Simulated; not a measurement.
# Rh2Te4, a composed functional: a self-consistent calculation at fixed positions

Program: an electronic-structure code (development build), plane waves with its own PAW datasets. The cell is a known structure type with other elements put in, at an estimated volume. It was generated, and needn't be a real material.

## Input

Lengths are in Å, energies in eV and positions fractional. Keys for the starting density, mixing and convergence are left out.

```yaml
crystal:
  lattice:
    - [5.218032, 0.0, 0.0]
    - [0.0, 6.315382, 0.0]
    - [0.0, 0.0, 3.9561]
  atoms:
    - { symbol: Rh, position: [0.0, 0.0, 0.0] }
    - { symbol: Rh, position: [0.5, 0.5, 0.5] }
    - { symbol: Te, position: [0.2181, 0.3676, 0.0] }
    - { symbol: Te, position: [0.7819, 0.6324, 0.0] }
    - { symbol: Te, position: [0.7181, 0.1324, 0.5] }
    - { symbol: Te, position: [0.2819, 0.8676, 0.5] }
kpoints:
  mp_grid: { grid: [4, 3, 5], shift: [0.5, 0.0, 0.5] }
magnetization:
  spin_polarized: false
scf:
  occupations: { method: fermi_dirac }
  lower_state_search: "off"
hamiltonian:
  pseudopotentials: { kind: paw }
  xc: { exchange: r2scan, correlation: pbe }
basis:
  ecutwfc: 500
```

## Result

- Free energy: -40809.2073 eV per cell, -6801.5346 eV per atom (its zero depends on the PAW datasets)
- Energy extrapolated to zero smearing: -40809.1363 eV per cell
- Valence electrons: 98
- k-points at the start of the run: 12
- Spin: not polarised

Electrons near each atom are the smooth valence density's integral over a sphere (radii in Å: Rh 1.40, Te 1.40). The spheres may overlap, only waves up to 11 Å⁻¹ are summed, and the values aren't ionic charges.

| Atom | Electrons |
|---|---|
| Rh 1 | 16.63 |
| Rh 2 | 16.63 |
| Te 3 | 14.25 |
| Te 4 | 14.25 |
| Te 5 | 14.25 |
| Te 6 | 14.25 |

Long-wave Fourier components of the smooth valence density, as the integral over the cell of the density times exp(-iG·r), in electrons:

| h k l | d, Å | Re | Im |
|---|---|---|---|
| 1 1 0 | 4.023 | 19.9 | 0.00 |
| 1 -1 0 | 4.023 | 19.9 | 0.00 |
| 0 1 1 | 3.353 | -4.08 | 0.00 |
| 0 1 -1 | 3.353 | -4.08 | 0.00 |
| 0 2 0 | 3.158 | 18.9 | 0.00 |
| 1 0 1 | 3.152 | 30.2 | 0.00 |
| 1 0 -1 | 3.152 | 30.2 | 0.00 |
| 1 1 1 | 2.821 | -25.6 | 0.00 |
| 1 1 -1 | 2.821 | -25.6 | 0.00 |
| 1 -1 1 | 2.821 | 25.6 | 0.00 |
| 1 -1 -1 | 2.821 | 25.6 | 0.00 |
| 1 2 0 | 2.701 | 33.2 | 0.00 |
| 1 -2 0 | 2.701 | -33.2 | 0.00 |
| 2 0 0 | 2.609 | -11.5 | 0.00 |

This state isn't known to be the ground state.
